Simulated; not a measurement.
# O8Mn4Zn2, a composed functional: a self-consistent calculation at fixed positions

Program: an electronic-structure code (development build), plane waves with its own PAW datasets. The cell is a known structure type with other elements put in, at an estimated volume. It was generated, and needn't be a real material.

## Input

Lengths are in Å, energies in eV and positions fractional. Keys for the starting density, mixing and convergence are left out.

```yaml
crystal:
  lattice:
    - [0.0, 4.16920416, 4.16920416]
    - [4.16920416, 0.0, 4.16920416]
    - [4.16920416, 4.16920416, 0.0]
  atoms:
    - { symbol: O, position: [0.375, 0.375, 0.375] }
    - { symbol: O, position: [0.375, 0.875, 0.875] }
    - { symbol: O, position: [0.375, 0.375, 0.875] }
    - { symbol: O, position: [0.875, 0.375, 0.875] }
    - { symbol: O, position: [0.875, 0.375, 0.375] }
    - { symbol: O, position: [0.875, 0.875, 0.875] }
    - { symbol: O, position: [0.375, 0.875, 0.375] }
    - { symbol: O, position: [0.875, 0.875, 0.375] }
    - { symbol: Mn, position: [0.625, 0.625, 0.625] }
    - { symbol: Mn, position: [0.125, 0.625, 0.625] }
    - { symbol: Mn, position: [0.625, 0.625, 0.125] }
    - { symbol: Mn, position: [0.625, 0.125, 0.625] }
    - { symbol: Zn, position: [0.0, 0.0, 0.0] }
    - { symbol: Zn, position: [0.25, 0.25, 0.25] }
kpoints:
  mp_grid: { grid: [4, 4, 4], shift: [0.0, 0.0, 0.0] }
magnetization:
  spin_polarized: false
scf:
  occupations: { method: fermi_dirac, width: 0.1027 }
  lower_state_search: "off"
hamiltonian:
  pseudopotentials: { kind: paw }
  xc: { exchange: { rpw86: 0.31, rpbe: 0.69 }, correlation: pbe }
basis:
  ecutwfc: 420
```

## Result

- Free energy: -26861.1173 eV per cell, -1918.6512 eV per atom (its zero depends on the PAW datasets)
- Energy extrapolated to zero smearing: -26860.7329 eV per cell
- Valence electrons: 132
- k-points at the start of the run: 8
- Spin: not polarised

Electrons near each atom are the smooth valence density's integral over a sphere (radii in Å: O 0.95, Mn 1.40, Zn 1.40). The spheres may overlap, only waves up to 11 Å⁻¹ are summed, and the values aren't ionic charges.

| Atom | Electrons |
|---|---|
| O 1 | 5.69 |
| O 2 | 5.69 |
| O 3 | 5.69 |
| O 4 | 5.69 |
| O 5 | 5.69 |
| O 6 | 5.69 |
| O 7 | 5.69 |
| O 8 | 5.69 |
| Mn 9 | 14.65 |
| Mn 10 | 14.65 |
| Mn 11 | 14.65 |
| Mn 12 | 14.65 |
| Zn 13 | 12.98 |
| Zn 14 | 12.98 |

Long-wave Fourier components of the smooth valence density, as the integral over the cell of the density times exp(-iG·r), in electrons:

| h k l | d, Å | Re | Im |
|---|---|---|---|
| 0 0 1 | 4.814 | -7.75 | 7.75 |
| 0 1 0 | 4.814 | -7.75 | 7.75 |
| 1 0 0 | 4.814 | -7.75 | 7.75 |
| 1 1 1 | 4.814 | -7.75 | -7.75 |
| 0 1 -1 | 2.948 | 16.6 | 0.00 |
| 1 0 -1 | 2.948 | 16.6 | 0.00 |
| 1 1 2 | 2.948 | 16.6 | 0.00 |
| 1 2 1 | 2.948 | 16.6 | 0.00 |
| 1 -1 0 | 2.948 | 16.6 | 0.00 |
| 2 1 1 | 2.948 | 16.6 | 0.00 |
| 0 1 2 | 2.514 | 20.6 | 20.6 |
| 0 2 1 | 2.514 | 20.6 | 20.6 |
| 1 0 2 | 2.514 | 20.6 | 20.6 |
| 1 1 -1 | 2.514 | 20.6 | -20.6 |

This state isn't known to be the ground state. Spin polarisation was switched off, and a magnetic state may lie much lower.
